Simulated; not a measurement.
# Be4C2B2Tb, a composed functional: a self-consistent calculation at fixed positions

Program: an electronic-structure code (development build), plane waves with its own PAW datasets. The cell is a stack of two films. It was generated, and needn't be a real material.

## Input

Lengths are in Å, energies in eV and positions fractional. Keys for the starting density, mixing and convergence are left out.

```yaml
crystal:
  lattice:
    - [3.242811, 0.001092, -0.01669]
    - [0.779675, -3.341161, -0.005169]
    - [-0.043058, 0.002884, 8.324335]
  atoms:
    - { symbol: Be, position: [0.108378, 0.557477, 0.177113] }
    - { symbol: Be, position: [0.455444, 0.875196, 0.424323] }
    - { symbol: Be, position: [0.477161, 0.868166, 0.063965] }
    - { symbol: Be, position: [0.77191, 0.229683, 0.304072] }
    - { symbol: C, position: [0.796349, 0.222966, 0.12252] }
    - { symbol: C, position: [0.117121, 0.540589, 0.349554] }
    - { symbol: B, position: [0.493148, 0.935429, 0.755305] }
    - { symbol: B, position: [0.99635, 0.939302, 0.596348] }
    - { symbol: Tb, position: [0.003533, 0.434493, 0.898155] }
kpoints:
  mp_grid: { grid: [6, 5, 2], shift: [0.0, 0.5, 0.0] }
magnetization:
  spin_polarized: false
scf:
  occupations: { method: fermi_dirac }
  lower_state_search: "off"
hamiltonian:
  pseudopotentials: { kind: paw }
  xc:
    exchange: { pbe: { weight: 1.0, kappa: 0.995, mu: 0.1348 } }
    correlation: pbe
basis:
  ecutwfc: 420
```

## Result

- Free energy: -10987.7474 eV per cell, -1220.8608 eV per atom (its zero depends on the PAW datasets)
- Energy extrapolated to zero smearing: -10987.4038 eV per cell
- Valence electrons: 41
- k-points at the start of the run: 32
- Spin: not polarised

Electrons near each atom are the smooth valence density's integral over a sphere (radii in Å: Be 1.31, C 1.06, B 1.15, Tb 1.40). The spheres may overlap, only waves up to 11 Å⁻¹ are summed, and the values aren't ionic charges.

| Atom | Electrons |
|---|---|
| Be 1 | 3.73 |
| Be 2 | 2.13 |
| Be 3 | 2.39 |
| Be 4 | 3.34 |
| C 5 | 4.05 |
| C 6 | 3.91 |
| B 7 | 2.58 |
| B 8 | 2.33 |
| Tb 9 | 17.41 |

Long-wave Fourier components of the smooth valence density, as its integral over the cell times exp(-iG·r), in electrons:

| h k l | d, Å | Re | Im |
|---|---|---|---|
| 0 0 1 | 8.324 | 12.7 | 4.52 |
| 0 0 2 | 4.162 | 1.76 | 11.8 |
| 0 1 0 | 3.341 | -10.6 | -5.35 |
| 1 0 0 | 3.158 | 14.0 | 0.38 |
| 0 1 -1 | 3.102 | -9.05 | -3.27 |
| 0 1 1 | 3.100 | -7.58 | -8.63 |
| 1 0 -1 | 2.962 | 7.20 | -2.11 |
| 1 0 1 | 2.943 | 8.41 | 6.25 |
| 0 0 3 | 2.775 | -2.93 | 7.53 |
| 1 1 0 | 2.610 | -8.86 | -2.82 |
| 0 1 -2 | 2.607 | -4.20 | 10.5 |
| 0 1 2 | 2.605 | -0.16 | -12.8 |
| 1 0 -2 | 2.528 | 0.00 | -9.05 |
| 1 0 2 | 2.504 | 5.97 | 9.40 |

This state isn't known to be the ground state.
